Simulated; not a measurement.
# MgF6Ti, r2SCAN +U: a self-consistent calculation at fixed positions

Program: an electronic-structure code (development build), plane waves with its own PAW datasets. The cell is a known structure type with other elements put in, at an estimated volume. It was generated, and needn't be a real material.

## Input

Lengths are in Å, energies in eV and positions fractional. Keys for the starting density, mixing and convergence are left out.

```yaml
crystal:
  lattice:
    - [2.765448, 1.596628, 4.515956]
    - [-2.765448, 1.596628, 4.515956]
    - [-2.765448, -4.789894, 0.0]
  atoms:
    - { symbol: Mg, position: [0.0, 0.5, 0.5] }
    - { symbol: F, position: [0.468, 0.724, 0.234] }
    - { symbol: F, position: [0.958, 0.234, 0.724] }
    - { symbol: F, position: [0.958, 0.234, 0.234] }
    - { symbol: F, position: [0.532, 0.276, 0.766] }
    - { symbol: F, position: [0.042, 0.766, 0.766] }
    - { symbol: F, position: [0.042, 0.766, 0.276] }
    - { symbol: Ti, position: [0.0, 0.0, 0.0] }
kpoints:
  mp_grid: { grid: [5, 4, 4], shift: [0.0, 0.0, 0.0] }
magnetization:
  spin_polarized: false
scf:
  occupations: { method: tetrahedron }
  lower_state_search: "off"
hamiltonian:
  pseudopotentials: { kind: paw }
  xc: r2scan
  hubbard:
    projectors: all-electron-ortho-atomic
    sites: [{ species: Ti, l: d, u_eff: 4.18 }]
basis:
  ecutwfc: 500
```

## Result

- Free energy: -9297.6015 eV per cell, -1162.2002 eV per atom (its zero depends on the PAW datasets)
- Valence electrons: 64
- k-points at the start of the run: 42
- Spin: not polarised

Electrons near each atom are the smooth valence density's integral over a sphere (radii in Å: Mg 1.40, F 0.96, Ti 1.40). The spheres may overlap, only waves up to 11 Å⁻¹ are summed, and the values aren't ionic charges.

| Atom | Electrons |
|---|---|
| Mg 1 | 9.17 |
| F 2 | 6.80 |
| F 3 | 6.80 |
| F 4 | 6.80 |
| F 5 | 6.80 |
| F 6 | 6.80 |
| F 7 | 6.80 |
| Ti 8 | 12.57 |

Eigenvalues of the Hubbard occupation matrices (for one spin):

- Ti 8 3d: 0.13 0.14 0.14 0.25 0.25

Long-wave Fourier components of the smooth valence density, as its integral over the cell times exp(-iG·r), in electrons:

| h k l | d, Å | Re | Im |
|---|---|---|---|
| 0 1 0 | 4.516 | 1.25 | 0.00 |
| 1 0 -1 | 4.516 | 1.25 | 0.00 |
| 0 0 1 | 4.516 | 1.25 | 0.00 |
| 1 1 0 | 4.516 | 14.5 | 0.00 |
| 0 1 1 | 3.911 | 27.6 | 0.00 |
| 1 0 0 | 3.911 | 27.6 | 0.00 |
| 1 1 -1 | 3.911 | 27.6 | 0.00 |
| 0 1 -1 | 2.765 | 2.78 | 0.00 |
| 1 0 -2 | 2.765 | 2.78 | 0.00 |
| 1 -1 -1 | 2.765 | 2.78 | 0.00 |
| 1 1 1 | 2.765 | 3.62 | 0.00 |
| 1 2 0 | 2.765 | 3.62 | 0.00 |
| 2 1 -1 | 2.765 | 3.62 | 0.00 |
| 1 -1 0 | 2.358 | -4.10 | 0.00 |

This state isn't known to be the ground state.
